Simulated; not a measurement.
# Pr4Ge4Hg2, a composed functional +U: a self-consistent calculation at fixed positions

Program: an electronic-structure code (development build), plane waves with its own PAW datasets. The cell is a known structure type with other elements put in, at an estimated volume. It was generated, and needn't be a real material.

## Input

Lengths are in Å, energies in eV and positions fractional. Keys for the starting density, mixing and convergence are left out.

```yaml
crystal:
  lattice:
    - [7.705556, 0.0, 0.0]
    - [0.0, 7.705556, 0.0]
    - [0.0, 0.0, 4.538394]
  atoms:
    - { symbol: Pr, position: [0.17829, 0.67829, 0.5] }
    - { symbol: Pr, position: [0.32171, 0.17829, 0.5] }
    - { symbol: Pr, position: [0.82171, 0.32171, 0.5] }
    - { symbol: Pr, position: [0.67829, 0.82171, 0.5] }
    - { symbol: Ge, position: [0.37965, 0.87966, 0.0] }
    - { symbol: Ge, position: [0.12034, 0.37965, 0.0] }
    - { symbol: Ge, position: [0.62035, 0.12034, 0.0] }
    - { symbol: Ge, position: [0.87966, 0.62035, 0.0] }
    - { symbol: Hg, position: [0.0, 0.0, 0.0] }
    - { symbol: Hg, position: [0.5, 0.5, 0.0] }
kpoints:
  mp_grid: { grid: [3, 3, 4], shift: [0.5, 0.5, 0.0] }
magnetization:
  spin_polarized: false
scf:
  occupations: { method: fermi_dirac, width: 0.0579 }
hamiltonian:
  pseudopotentials: { kind: paw }
  xc: { exchange: rpw86, correlation: lda }
  hubbard:
    projectors: all-electron-ortho-atomic
    sites: [{ species: Hg, l: d, u_eff: 3.11 }]
basis:
  ecutwfc: 420
```

## Result

- Free energy: -73671.9537 eV per cell, -7367.1954 eV per atom (its zero depends on the PAW datasets)
- Energy extrapolated to zero smearing: -73671.5832 eV per cell
- Valence electrons: 148
- k-points at the start of the run: 19 (the crystal's symmetry wasn't imposed)
- Spin: not polarised

Electrons near each atom are the smooth valence density's integral over a sphere (radii in Å: Pr 1.40, Ge 1.40, Hg 1.40). The spheres may overlap, only waves up to 11 Å⁻¹ are summed, and the values aren't ionic charges.

| Atom | Electrons |
|---|---|
| Pr 1 | 10.42 |
| Pr 2 | 10.42 |
| Pr 3 | 10.42 |
| Pr 4 | 10.42 |
| Ge 5 | 12.99 |
| Ge 6 | 12.99 |
| Ge 7 | 12.99 |
| Ge 8 | 12.99 |
| Hg 9 | 18.66 |
| Hg 10 | 18.66 |

Eigenvalues of the Hubbard occupation matrices (for one spin):

- Hg 9 5d: 0.99 0.99 0.99 0.99 0.99
- Hg 10 5d: 0.99 0.99 0.99 0.99 0.99

Long-wave Fourier components of the smooth valence density, as its integral over the cell times exp(-iG·r), in electrons:

| h k l | d, Å | Re | Im |
|---|---|---|---|
| 1 1 0 | 5.449 | 0.81 | 0.00 |
| 1 -1 0 | 5.449 | 0.81 | 0.00 |
| 0 0 1 | 4.538 | 44.5 | 0.00 |
| 0 2 0 | 3.853 | 13.8 | 0.00 |
| 2 0 0 | 3.853 | 13.8 | 0.00 |
| 1 1 1 | 3.487 | 10.9 | 0.01 |
| 1 1 -1 | 3.487 | 10.9 | -0.01 |
| 1 -1 1 | 3.487 | 10.9 | -0.01 |
| 1 -1 -1 | 3.487 | 10.9 | 0.01 |
| 1 2 0 | 3.446 | 10.1 | 0.00 |
| 1 -2 0 | 3.446 | -10.1 | 0.00 |
| 2 1 0 | 3.446 | -10.1 | 0.00 |
| 2 -1 0 | 3.446 | 10.1 | 0.00 |
| 0 2 1 | 2.937 | 40.3 | 0.00 |

This state isn't known to be the ground state.
